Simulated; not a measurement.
# Sn2Lu2Au2, a composed functional: a self-consistent calculation at fixed positions

Program: an electronic-structure code (development build), plane waves with its own PAW datasets. The cell is a slab in vacuum. It was generated, and needn't be a real material.

## Input

Lengths are in Å, energies in eV and positions fractional. Keys for the starting density, mixing and convergence are left out.

```yaml
crystal:
  lattice:
    - [4.718558, 0.0, 0.0]
    - [-2.377898, -4.088446, 0.0]
    - [0.0, 0.0, 23.43271542]
  atoms:
    - { symbol: Sn, position: [0.684209, 0.24865, 0.48759332] }
    - { symbol: Sn, position: [0.356222, 0.492247, 0.63725928] }
    - { symbol: Lu, position: [0.377674, 0.603016, 0.40167857] }
    - { symbol: Lu, position: [0.073802, 0.895936, 0.58020094] }
    - { symbol: Au, position: [0.700388, 0.26518, 0.36274072] }
    - { symbol: Au, position: [0.347347, 0.533788, 0.51487883] }
kpoints:
  mp_grid: { grid: [5, 5, 1], shift: [0.5, 0.5, 0.0] }
magnetization:
  spin_polarized: false
scf:
  occupations: { method: fermi_dirac, width: 0.047 }
  lower_state_search: "off"
hamiltonian:
  pseudopotentials: { kind: paw }
  xc: { exchange: r2scan, correlation: pbesol }
efield:
  axis: 3
  dipole_correction: true
  amplitude: 0.109
basis:
  ecutwfc: 500
```

## Result

- Free energy: -67960.9731 eV per cell, -11326.8289 eV per atom (its zero depends on the PAW datasets)
- Energy extrapolated to zero smearing: -67960.9514 eV per cell
- Valence electrons: 116
- k-points at the start of the run: 13
- Spin: not polarised

Electrons near each atom are the smooth valence density's integral over a sphere (radii in Å: Sn 1.40, Lu 1.40, Au 1.40). The spheres may overlap, only waves up to 11 Å⁻¹ are summed, and the values aren't ionic charges.

| Atom | Electrons |
|---|---|
| Sn 1 | 12.28 |
| Sn 2 | 12.25 |
| Lu 3 | 22.79 |
| Lu 4 | 22.78 |
| Au 5 | 17.87 |
| Au 6 | 18.08 |

Long-wave Fourier components of the smooth valence density, as its integral over the cell times exp(-iG·r), in electrons:

| h k l | d, Å | Re | Im |
|---|---|---|---|
| 0 0 1 | 23.433 | -95.7 | -5.50 |
| 0 0 2 | 11.716 | 47.2 | 5.91 |
| 0 0 3 | 7.811 | 1.61 | 0.29 |
| 0 0 4 | 5.858 | -27.1 | -10.0 |
| 0 0 5 | 4.686 | 24.1 | 17.9 |
| 1 -1 0 | 4.095 | 1.36 | 13.0 |
| 0 1 0 | 4.088 | -25.6 | 1.88 |
| 1 0 0 | 4.079 | -19.6 | -19.4 |
| 1 -1 1 | 4.034 | 6.07 | 7.82 |
| 1 -1 -1 | 4.034 | -10.2 | -29.5 |
| 0 1 1 | 4.028 | 9.99 | 5.33 |
| 0 1 -1 | 4.028 | 30.9 | -12.2 |
| 1 0 1 | 4.018 | 29.9 | 32.5 |
| 1 0 -1 | 4.018 | 0.74 | 2.88 |

This state isn't known to be the ground state.
